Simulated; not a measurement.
# Rh4Se8, PBE: a self-consistent calculation at fixed positions

Program: an electronic-structure code (development build), plane waves with its own PAW datasets. The cell is a known structure type with other elements put in, then strained and with its atoms displaced. It was generated, and needn't be a real material.

## Input

Lengths are in Å, energies in eV and positions fractional. Keys for the starting density, mixing and convergence are left out.

```yaml
crystal:
  lattice:
    - [5.87987, -0.048252, 0.01732]
    - [-0.048252, 5.917606, -0.010504]
    - [0.01732, -0.010504, 5.950956]
  atoms:
    - { symbol: Rh, position: [0.99033, 0.983947, 0.992719] }
    - { symbol: Rh, position: [0.499167, 0.000435, 0.460595] }
    - { symbol: Rh, position: [0.485608, 0.511603, 0.98877] }
    - { symbol: Rh, position: [0.993586, 0.524928, 0.482714] }
    - { symbol: Se, position: [0.35915, 0.341972, 0.387062] }
    - { symbol: Se, position: [0.145152, 0.601177, 0.893514] }
    - { symbol: Se, position: [0.893443, 0.123623, 0.603265] }
    - { symbol: Se, position: [0.613557, 0.914047, 0.102199] }
    - { symbol: Se, position: [0.613779, 0.614714, 0.631741] }
    - { symbol: Se, position: [0.856167, 0.356997, 0.141015] }
    - { symbol: Se, position: [0.071838, 0.904365, 0.398817] }
    - { symbol: Se, position: [0.372298, 0.134832, 0.841899] }
kpoints:
  mp_grid: { grid: [3, 3, 3], shift: [0.0, 0.5, 0.5] }
magnetization:
  spin_polarized: false
scf:
  occupations: { method: fermi_dirac }
  lower_state_search: "off"
hamiltonian:
  pseudopotentials: { kind: paw }
  xc: pbe
basis:
  ecutwfc: 420
```

## Result

- Free energy: -69365.1552 eV per cell, -5780.4296 eV per atom (its zero depends on the PAW datasets)
- Energy extrapolated to zero smearing: -69365.0310 eV per cell
- Valence electrons: 196
- k-points at the start of the run: 14
- Spin: not polarised

Electrons near each atom are the smooth valence density's integral over a sphere (radii in Å: Rh 1.40, Se 1.40). The spheres may overlap, only waves up to 11 Å⁻¹ are summed, and the values aren't ionic charges.

| Atom | Electrons |
|---|---|
| Rh 1 | 16.54 |
| Rh 2 | 16.68 |
| Rh 3 | 16.74 |
| Rh 4 | 16.58 |
| Se 5 | 15.29 |
| Se 6 | 15.37 |
| Se 7 | 15.50 |
| Se 8 | 15.38 |
| Se 9 | 15.20 |
| Se 10 | 15.18 |
| Se 11 | 15.62 |
| Se 12 | 15.18 |

Long-wave Fourier components of the smooth valence density, as its integral over the cell times exp(-iG·r), in electrons:

| h k l | d, Å | Re | Im |
|---|---|---|---|
| 0 0 1 | 5.951 | -3.35 | -1.00 |
| 0 1 0 | 5.917 | 4.81 | -5.58 |
| 1 0 0 | 5.879 | 1.10 | 0.03 |
| 1 -1 0 | 4.205 | 5.39 | 2.01 |
| 0 1 -1 | 4.203 | 0.45 | 8.81 |
| 1 0 1 | 4.194 | -0.06 | -4.81 |
| 0 1 1 | 4.189 | -7.41 | -1.45 |
| 1 0 -1 | 4.170 | -12.4 | 3.29 |
| 1 1 0 | 4.137 | 0.35 | 7.03 |
| 1 -1 1 | 3.445 | 5.41 | 17.8 |
| 1 -1 -1 | 3.424 | 5.20 | -0.37 |
| 1 1 1 | 3.399 | 17.7 | 7.59 |
| 1 1 -1 | 3.394 | 13.1 | -0.39 |
| 0 0 2 | 2.975 | 46.7 | 9.16 |

This state isn't known to be the ground state.
